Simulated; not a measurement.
# B4Gd2, PBE: a self-consistent calculation at fixed positions

Program: an electronic-structure code (development build), plane waves with its own PAW datasets. The cell is a known structure type with other elements put in, then strained and with its atoms displaced. It was generated, and needn't be a real material.

## Input

Lengths are in Å, energies in eV and positions fractional. Keys for the starting density, mixing and convergence are left out.

```yaml
crystal:
  lattice:
    - [3.646403, -0.036225, -0.049953]
    - [1.89507, -7.234092, -0.003277]
    - [0.049532, 0.010845, -3.380545]
  atoms:
    - { symbol: B, position: [0.472415, 0.150666, 0.718198] }
    - { symbol: B, position: [0.604181, 0.87287, 0.224317] }
    - { symbol: Gd, position: [0.116643, 0.772294, 0.731558] }
    - { symbol: Gd, position: [0.857924, 0.210509, 0.279126] }
    - { symbol: B, position: [0.722738, 0.498826, 0.80571] }
    - { symbol: B, position: [0.232479, 0.511069, 0.238768] }
kpoints:
  mp_grid: { grid: [5, 3, 5], shift: [0.0, 0.5, 0.0] }
magnetization:
  spin_polarized: false
scf:
  occupations: { method: gaussian, width: 0.0999 }
  lower_state_search: "off"
hamiltonian:
  pseudopotentials: { kind: paw }
  xc: pbe
basis:
  ecutwfc: 420
```

## Result

- Free energy: -19266.9646 eV per cell, -3211.1608 eV per atom (its zero depends on the PAW datasets)
- Energy extrapolated to zero smearing: -19266.8216 eV per cell
- Valence electrons: 48
- k-points at the start of the run: 38
- Spin: not polarised

Electrons near each atom are the smooth valence density's integral over a sphere (radii in Å: B 1.15, Gd 1.40). The spheres may overlap, only waves up to 11 Å⁻¹ are summed, and the values aren't ionic charges.

| Atom | Electrons |
|---|---|
| B 1 | 2.58 |
| B 2 | 2.44 |
| Gd 3 | 16.10 |
| Gd 4 | 16.17 |
| B 5 | 2.31 |
| B 6 | 2.34 |

Long-wave Fourier components of the smooth valence density, as its integral over the cell times exp(-iG·r), in electrons:

| h k l | d, Å | Re | Im |
|---|---|---|---|
| 0 1 0 | 7.215 | 4.35 | 0.25 |
| 0 2 0 | 3.607 | -19.7 | -2.60 |
| 1 1 0 | 3.551 | 17.4 | 3.82 |
| 1 0 0 | 3.517 | 13.2 | 2.11 |
| 0 0 1 | 3.380 | -2.88 | 0.00 |
| 0 1 -1 | 3.068 | 17.2 | 2.33 |
| 0 1 1 | 3.053 | -19.6 | -0.10 |
| 1 2 0 | 2.933 | -8.09 | -1.14 |
| 1 -1 0 | 2.877 | -12.5 | -0.19 |
| 1 1 1 | 2.481 | -10.4 | -1.12 |
| 0 2 -1 | 2.474 | 7.68 | 1.94 |
| 1 0 1 | 2.473 | 9.75 | 0.41 |
| 0 2 1 | 2.458 | -2.14 | -0.23 |
| 1 1 -1 | 2.417 | 5.96 | 0.36 |

This state isn't known to be the ground state.
